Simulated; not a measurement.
# LaO6B3H3, PBE: a self-consistent calculation at fixed positions

Program: an electronic-structure code (development build), plane waves with its own PAW datasets. The cell is a known structure type with other elements put in, then strained and with its atoms displaced. It was generated, and needn't be a real material.

## Input

Lengths are in Å, energies in eV and positions fractional. Keys for the starting density, mixing and convergence are left out.

```yaml
crystal:
  lattice:
    - [5.086304, 2.957225, 1.295435]
    - [-5.01732, 2.849377, 1.269015]
    - [-0.058907, -5.832825, 1.341744]
  atoms:
    - { symbol: La, position: [0.859225, 0.846067, 0.857291] }
    - { symbol: O, position: [0.943452, 0.548628, 0.965339] }
    - { symbol: O, position: [0.981794, 0.006767, 0.594966] }
    - { symbol: O, position: [0.542623, 0.928568, 0.940046] }
    - { symbol: O, position: [0.263787, 0.518513, 0.251465] }
    - { symbol: O, position: [0.235857, 0.262461, 0.519153] }
    - { symbol: O, position: [0.517745, 0.254626, 0.247842] }
    - { symbol: B, position: [0.233845, 0.692296, 0.229889] }
    - { symbol: B, position: [0.219672, 0.251185, 0.701794] }
    - { symbol: B, position: [0.727758, 0.243677, 0.256232] }
    - { symbol: H, position: [0.468331, 0.982959, 0.468813] }
    - { symbol: H, position: [0.459404, 0.456812, 0.952048] }
    - { symbol: H, position: [0.97263, 0.479086, 0.473009] }
kpoints:
  mp_grid: { grid: [5, 5, 5], shift: [0.0, 0.0, 0.0] }
magnetization:
  spin_polarized: false
scf:
  occupations: { method: fermi_dirac }
  lower_state_search: "off"
hamiltonian:
  pseudopotentials: { kind: paw }
  xc: pbe
basis:
  ecutwfc: 420
```

## Result

- Free energy: -10162.2466 eV per cell, -781.7113 eV per atom (its zero depends on the PAW datasets)
- Energy extrapolated to zero smearing: -10162.1433 eV per cell
- Valence electrons: 59
- k-points at the start of the run: 63
- Spin: not polarised

Electrons near each atom are the smooth valence density's integral over a sphere (radii in Å: La 1.40, O 0.95, B 1.15, H 0.66). The spheres may overlap, only waves up to 11 Å⁻¹ are summed, and the values aren't ionic charges.

| Atom | Electrons |
|---|---|
| La 1 | 8.34 |
| O 2 | 5.96 |
| O 3 | 6.10 |
| O 4 | 5.81 |
| O 5 | 6.03 |
| O 6 | 6.03 |
| O 7 | 5.90 |
| B 8 | 6.77 |
| B 9 | 7.59 |
| B 10 | 5.71 |
| H 11 | 0.85 |
| H 12 | 0.95 |
| H 13 | 1.03 |

Long-wave Fourier components of the smooth valence density, as its integral over the cell times exp(-iG·r), in electrons:

| h k l | d, Å | Re | Im |
|---|---|---|---|
| 1 0 -1 | 5.092 | 4.93 | -0.25 |
| 1 -1 0 | 5.051 | 6.11 | 2.05 |
| 0 1 -1 | 4.999 | 5.17 | 0.91 |
| 0 0 1 | 3.584 | 2.47 | -1.22 |
| 1 0 0 | 3.569 | 2.69 | -3.51 |
| 0 1 0 | 3.546 | 0.79 | -3.50 |
| 2 -1 -1 | 2.942 | -8.90 | -1.28 |
| 1 -1 -1 | 2.928 | -9.68 | -10.2 |
| 1 -1 1 | 2.918 | -11.1 | 7.13 |
| 1 1 -2 | 2.911 | -10.4 | -2.26 |
| 1 1 -1 | 2.892 | -12.6 | 8.05 |
| 1 -2 1 | 2.888 | -7.75 | -2.13 |
| 2 0 -2 | 2.546 | 9.75 | -0.11 |
| 1 0 -2 | 2.545 | 10.5 | 5.49 |

This state isn't known to be the ground state.
